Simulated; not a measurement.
# CoH3, PBE: a self-consistent calculation at fixed positions

Program: an electronic-structure code (development build), plane waves with its own PAW datasets. The system is an isolated atom, molecule or cluster in a periodic box.

## Input

Lengths are in Å, energies in eV and positions fractional. Keys for the starting density, mixing and convergence are left out.

```yaml
crystal:
  lattice:
    - [14.16949, 0.0, 0.0]
    - [0.0, 14.16949, 0.0]
    - [0.0, 0.0, 14.16949]
  atoms:
    - { symbol: Co, position: [0.5, 0.5, 0.5], spin: 3 }
    - { symbol: H, position: [0.606074874, 0.5, 0.543577342] }
    - { symbol: H, position: [0.446962563, 0.591863536, 0.543577342] }
    - { symbol: H, position: [0.446962563, 0.408136464, 0.543577342] }
kpoints:
  mp_grid: { grid: [1, 1, 1], shift: [0.0, 0.0, 0.0] }
magnetization:
  spin_polarized: true
scf:
  occupations: { method: fermi_dirac }
hamiltonian:
  pseudopotentials: { kind: paw }
  xc: pbe
basis:
  ecutwfc: 420
```

## Result

- Free energy: -5168.7389 eV per cell, -1292.1847 eV per atom (its zero depends on the PAW datasets)
- Energy extrapolated to zero smearing: -5168.7297 eV per cell
- Valence electrons: 20
- k-points at the start of the run: 1
- Spin: collinear
- Total spin moment of the cell: about 0.0 μB

Electrons near each atom are the smooth valence density's integral over a sphere (radii in Å: Co 1.39, H 0.66). The spheres may overlap, only waves up to 11 Å⁻¹ are summed, and the values aren't ionic charges. The spin moments are the program's own, from other spheres that don't overlap.

| Atom | Electrons | Spin moment, μB |
|---|---|---|
| Co 1 | 16.41 | -0.01 |
| H 2 | 0.60 | 0.00 |
| H 3 | 0.60 | 0.01 |
| H 4 | 0.60 | 0.01 |

Long-wave Fourier components of the smooth valence density, as its integral over the cell times exp(-iG·r), in electrons:

| h k l | d, Å | Re | Im |
|---|---|---|---|
| 0 0 1 | 14.169 | -19.5 | 0.95 |
| 0 1 0 | 14.169 | -19.3 | 0.00 |
| 1 0 0 | 14.169 | -19.3 | -0.03 |
| 0 1 1 | 10.019 | 18.9 | -0.84 |
| 0 1 -1 | 10.019 | 18.9 | 0.84 |
| 1 0 1 | 10.019 | 18.9 | -0.81 |
| 1 0 -1 | 10.019 | 18.9 | 0.87 |
| 1 1 0 | 10.019 | 18.7 | -0.07 |
| 1 -1 0 | 10.019 | 18.7 | -0.07 |
| 1 1 1 | 8.181 | -18.3 | 0.81 |
| 1 1 -1 | 8.181 | -18.3 | -0.67 |
| 1 -1 1 | 8.181 | -18.3 | 0.81 |
| 1 -1 -1 | 8.181 | -18.3 | -0.67 |
| 0 0 2 | 7.085 | 18.3 | -1.71 |

This state isn't known to be the ground state.
